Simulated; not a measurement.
# Dy2O12Re2Ba4H, r2SCAN: a self-consistent calculation at fixed positions

Program: an electronic-structure code (development build), plane waves with its own PAW datasets. The cell is a crystal's, with a point defect. It was generated, and needn't be a real material.

## Input

Lengths are in Å, energies in eV and positions fractional. Keys for the starting density, mixing and convergence are left out.

```yaml
crystal:
  lattice:
    - [-4.125928, 0.186813, 4.405928]
    - [4.128138, 0.038934, 4.408138]
    - [-0.14788, 8.6005, 0.225747]
  atoms:
    - { symbol: Dy, position: [0.005283, 0.002226, 0.501474], spin: 5.0 }
    - { symbol: Dy, position: [0.498464, 0.490937, 0.002114], spin: -5.0 }
    - { symbol: O, position: [0.265653, 0.752549, 0.501886], spin: 0.0 }
    - { symbol: O, position: [0.737039, 0.256115, 0.99427], spin: 0.0 }
    - { symbol: O, position: [0.00947, 0.009967, 0.245138], spin: 0.0 }
    - { symbol: O, position: [0.502817, 0.500218, 0.747406], spin: 0.0 }
    - { symbol: O, position: [0.255943, 0.749197, 0.000806], spin: 0.0 }
    - { symbol: O, position: [0.76242, 0.249305, 0.496834], spin: 0.0 }
    - { symbol: O, position: [0.994005, 0.011663, 0.750475], spin: 0.0 }
    - { symbol: O, position: [0.497677, 0.511645, 0.24205], spin: 0.0 }
    - { symbol: O, position: [0.256457, 0.240379, 0.005098], spin: 0.0 }
    - { symbol: O, position: [0.747118, 0.751131, 0.50197], spin: 0.0 }
    - { symbol: O, position: [0.244936, 0.255086, 0.489326], spin: 0.0 }
    - { symbol: O, position: [0.747313, 0.743353, 0.005966], spin: 0.0 }
    - { symbol: Re, position: [0.992114, 0.973543, 0.997989], spin: 2.0 }
    - { symbol: Re, position: [0.491354, 0.510276, 0.48923], spin: -2.0 }
    - { symbol: Ba, position: [0.990638, 0.496906, 0.248272], spin: 0.0 }
    - { symbol: Ba, position: [0.494265, 0.9877, 0.755654], spin: 0.0 }
    - { symbol: Ba, position: [0.014457, 0.509659, 0.75111], spin: 0.0 }
    - { symbol: Ba, position: [0.501992, 0.004659, 0.250563], spin: 0.0 }
    - { symbol: H, position: [0.644982, 0.359731, 0.324576], spin: 0.0 }
kpoints:
  mp_grid: { grid: [3, 3, 2], shift: [0.0, 0.5, 0.5] }
magnetization:
  spin_polarized: true
scf:
  occupations: { method: fermi_dirac }
hamiltonian:
  pseudopotentials: { kind: paw }
  xc: r2scan
basis:
  ecutwfc: 500
```

## Result

- Free energy: -73714.2843 eV per cell, -3510.2040 eV per atom (its zero depends on the PAW datasets)
- Energy extrapolated to zero smearing: -73714.2030 eV per cell
- Valence electrons: 183
- k-points at the start of the run: 9
- Spin: collinear
- Total spin moment of the cell: about -0.2 μB

Electrons near each atom are the smooth valence density's integral over a sphere (radii in Å: Dy 1.40, O 0.95, Re 1.40, Ba 1.40, H 0.66). The spheres may overlap, only waves up to 11 Å⁻¹ are summed, and the values aren't ionic charges. The spin moments are the program's own, from other spheres that don't overlap.

| Atom | Electrons | Spin moment, μB |
|---|---|---|
| Dy 1 | 18.26 | 5.03 |
| Dy 2 | 18.46 | -5.07 |
| O 3 | 5.78 | -0.08 |
| O 4 | 5.74 | -0.04 |
| O 5 | 5.67 | 0.07 |
| O 6 | 5.65 | -0.06 |
| O 7 | 5.74 | 0.02 |
| O 8 | 5.69 | -0.08 |
| O 9 | 5.69 | 0.07 |
| O 10 | 5.72 | -0.13 |
| O 11 | 5.64 | -0.03 |
| O 12 | 5.64 | -0.04 |
| O 13 | 5.66 | -0.04 |
| O 14 | 5.68 | 0.07 |
| Re 15 | 13.39 | 1.33 |
| Re 16 | 13.57 | -1.04 |
| Ba 17 | 7.35 | 0.00 |
| Ba 18 | 7.33 | 0.00 |
| Ba 19 | 7.32 | 0.00 |
| Ba 20 | 7.35 | 0.00 |
| H 21 | 0.61 | 0.00 |

Long-wave Fourier components of the smooth valence density, as its integral over the cell times exp(-iG·r), in electrons:

| h k l | d, Å | Re | Im |
|---|---|---|---|
| 0 0 1 | 8.588 | 0.47 | -2.15 |
| 0 1 0 | 6.026 | -0.76 | 1.22 |
| 1 0 0 | 6.015 | -1.55 | -0.64 |
| 1 0 1 | 5.074 | -9.70 | 2.75 |
| 0 1 1 | 4.956 | -11.0 | 2.26 |
| 0 1 -1 | 4.910 | -7.78 | -0.87 |
| 1 0 -1 | 4.791 | -10.8 | -0.34 |
| 1 1 0 | 4.402 | 51.5 | -0.20 |
| 0 0 2 | 4.294 | 50.5 | 1.29 |
| 1 -1 0 | 4.125 | 50.4 | -0.39 |
| 1 1 1 | 4.003 | -1.48 | 4.40 |
| 1 1 -1 | 3.838 | 0.73 | 4.74 |
| 1 -1 1 | 3.771 | -1.01 | -5.90 |
| 1 -1 -1 | 3.668 | 1.19 | -3.47 |

This state isn't known to be the ground state. An open f shell has many self-consistent states, and a run often ends in a higher one.
